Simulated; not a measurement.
# Al4Hg2Se8, PBE: a self-consistent calculation at fixed positions

Program: an electronic-structure code (development build), plane waves with its own PAW datasets. The cell is a slab in vacuum. It was generated, and needn't be a real material.

## Input

Lengths are in Å, energies in eV and positions fractional. Keys for the starting density, mixing and convergence are left out.

```yaml
crystal:
  lattice:
    - [5.752912, 0.0, 0.0]
    - [0.025424, -5.695006, 0.0]
    - [0.0, 0.0, 20.223766]
  atoms:
    - { symbol: Al, position: [0.763095, 0.213578, 0.231217] }
    - { symbol: Al, position: [0.203094, 0.719973, 0.492534] }
    - { symbol: Hg, position: [0.170904, 0.165919, 0.096377] }
    - { symbol: Hg, position: [0.668432, 0.686693, 0.357124] }
    - { symbol: Se, position: [0.481376, 0.458794, 0.037212] }
    - { symbol: Se, position: [0.014994, 0.943237, 0.275571] }
    - { symbol: Se, position: [0.482171, 0.897691, 0.174465] }
    - { symbol: Se, position: [0.971387, 0.440364, 0.4383] }
    - { symbol: Se, position: [0.919901, 0.915806, 0.038869] }
    - { symbol: Se, position: [0.438224, 0.476586, 0.277467] }
    - { symbol: Se, position: [0.914615, 0.469653, 0.167812] }
    - { symbol: Se, position: [0.466414, 0.954752, 0.435439] }
    - { symbol: Al, position: [0.702211, 0.72594, 0.097542] }
    - { symbol: Al, position: [0.19055, 0.159865, 0.367542] }
kpoints:
  mp_grid: { grid: [3, 3, 1], shift: [0.5, 0.5, 0.0] }
magnetization:
  spin_polarized: false
scf:
  occupations: { method: fermi_dirac, width: 0.0162 }
  lower_state_search: "off"
hamiltonian:
  pseudopotentials: { kind: paw }
  xc: pbe
basis:
  ecutwfc: 420
```

## Result

- Free energy: -73531.2341 eV per cell, -5252.2310 eV per atom (its zero depends on the PAW datasets)
- Energy extrapolated to zero smearing: -73531.2259 eV per cell
- Valence electrons: 180
- k-points at the start of the run: 5
- Spin: not polarised

Electrons near each atom are the smooth valence density's integral over a sphere (radii in Å: Al 1.40, Hg 1.40, Se 1.40). The spheres may overlap, only waves up to 11 Å⁻¹ are summed, and the values aren't ionic charges.

| Atom | Electrons |
|---|---|
| Al 1 | 2.44 |
| Al 2 | 1.98 |
| Hg 3 | 18.65 |
| Hg 4 | 18.69 |
| Se 5 | 14.89 |
| Se 6 | 15.06 |
| Se 7 | 15.08 |
| Se 8 | 15.07 |
| Se 9 | 15.30 |
| Se 10 | 15.02 |
| Se 11 | 15.27 |
| Se 12 | 15.19 |
| Al 13 | 2.99 |
| Al 14 | 1.99 |

Long-wave Fourier components of the smooth valence density, as its integral over the cell times exp(-iG·r), in electrons:

| h k l | d, Å | Re | Im |
|---|---|---|---|
| 0 0 1 | 20.224 | 13.3 | -112 |
| 0 0 2 | 10.112 | 6.10 | -7.40 |
| 0 0 3 | 6.741 | 6.26 | -45.0 |
| 1 0 0 | 5.753 | -1.92 | 3.82 |
| 0 1 0 | 5.695 | -1.68 | 12.3 |
| 1 0 1 | 5.533 | 12.2 | -4.96 |
| 1 0 -1 | 5.533 | 4.39 | -10.9 |
| 0 1 1 | 5.482 | 18.3 | -12.8 |
| 0 1 -1 | 5.482 | -3.14 | -16.7 |
| 0 0 4 | 5.056 | -1.33 | -5.31 |
| 1 0 2 | 5.000 | -10.1 | -16.1 |
| 1 0 -2 | 5.000 | 19.1 | 10.0 |
| 0 1 2 | 4.962 | -16.7 | -18.9 |
| 0 1 -2 | 4.962 | 23.2 | 1.10 |

This state isn't known to be the ground state.
